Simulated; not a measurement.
# TiN2Cl2, a composed functional: a self-consistent calculation at fixed positions

Program: an electronic-structure code (development build), plane waves with its own PAW datasets. The cell is a known structure type with other elements put in, at an estimated volume. It was generated, and needn't be a real material.

## Input

Lengths are in Å, energies in eV and positions fractional. Keys for the starting density, mixing and convergence are left out.

```yaml
crystal:
  lattice:
    - [-3.793142, 0.0, 0.0]
    - [0.0, -3.970467, 3.917413]
    - [0.0, 3.970467, 3.917413]
  atoms:
    - { symbol: Ti, position: [0.0, 0.0, 0.0], spin: 1.0 }
    - { symbol: "N", position: [0.0, 0.75, 0.25] }
    - { symbol: "N", position: [0.0, 0.25, 0.75] }
    - { symbol: Cl, position: [0.5, 0.226, 0.226] }
    - { symbol: Cl, position: [0.5, 0.774, 0.774] }
kpoints:
  mp_grid: { grid: [5, 3, 3], shift: [0, 0, 0] }
magnetization:
  spin_polarized: true
scf:
  occupations: { method: fermi_dirac }
hamiltonian:
  pseudopotentials: { kind: paw }
  xc:
    exchange: pbe
    correlation: pbe
    exx: { coeff: 0.272, omega: 0.194 }
basis:
  ecutwfc: 420
```

## Result

- Free energy: -5423.9242 eV per cell, -1084.7848 eV per atom (its zero depends on the PAW datasets)
- Energy extrapolated to zero smearing: -5423.9239 eV per cell
- Valence electrons: 36
- k-points at the start of the run: 12
- Spin: collinear
- Total spin moment of the cell: about -4.0 μB

Electrons near each atom are the smooth valence density's integral over a sphere (radii in Å: Ti 1.40, N 1.02, Cl 1.28). The spheres may overlap, only waves up to 11 Å⁻¹ are summed, and the values aren't ionic charges. The spin moments are the program's own, from other spheres that don't overlap.

| Atom | Electrons | Spin moment, μB |
|---|---|---|
| Ti 1 | 10.91 | 0.58 |
| N 2 | 4.28 | -1.72 |
| N 3 | 4.28 | -1.72 |
| Cl 4 | 6.19 | -0.10 |
| Cl 5 | 6.19 | -0.10 |

Long-wave Fourier components of the smooth valence density, as its integral over the cell times exp(-iG·r), in electrons:

| h k l | d, Å | Re | Im |
|---|---|---|---|
| 0 0 1 | 5.577 | 11.6 | 0.00 |
| 0 1 0 | 5.577 | 11.6 | 0.00 |
| 0 1 -1 | 3.970 | 10.1 | 0.00 |
| 0 1 1 | 3.917 | 7.39 | 0.00 |
| 1 0 0 | 3.793 | 6.63 | 0.00 |
| 1 0 1 | 3.136 | 6.21 | 0.00 |
| 1 0 -1 | 3.136 | 6.21 | 0.00 |
| 1 1 0 | 3.136 | 6.21 | 0.00 |
| 1 -1 0 | 3.136 | 6.21 | 0.00 |
| 0 0 2 | 2.789 | -5.16 | 0.00 |
| 0 2 0 | 2.789 | -5.16 | 0.00 |
| 1 1 -1 | 2.743 | -5.35 | 0.00 |
| 1 -1 1 | 2.743 | -5.35 | 0.00 |
| 1 1 1 | 2.725 | 18.5 | 0.00 |

This state isn't known to be the ground state.
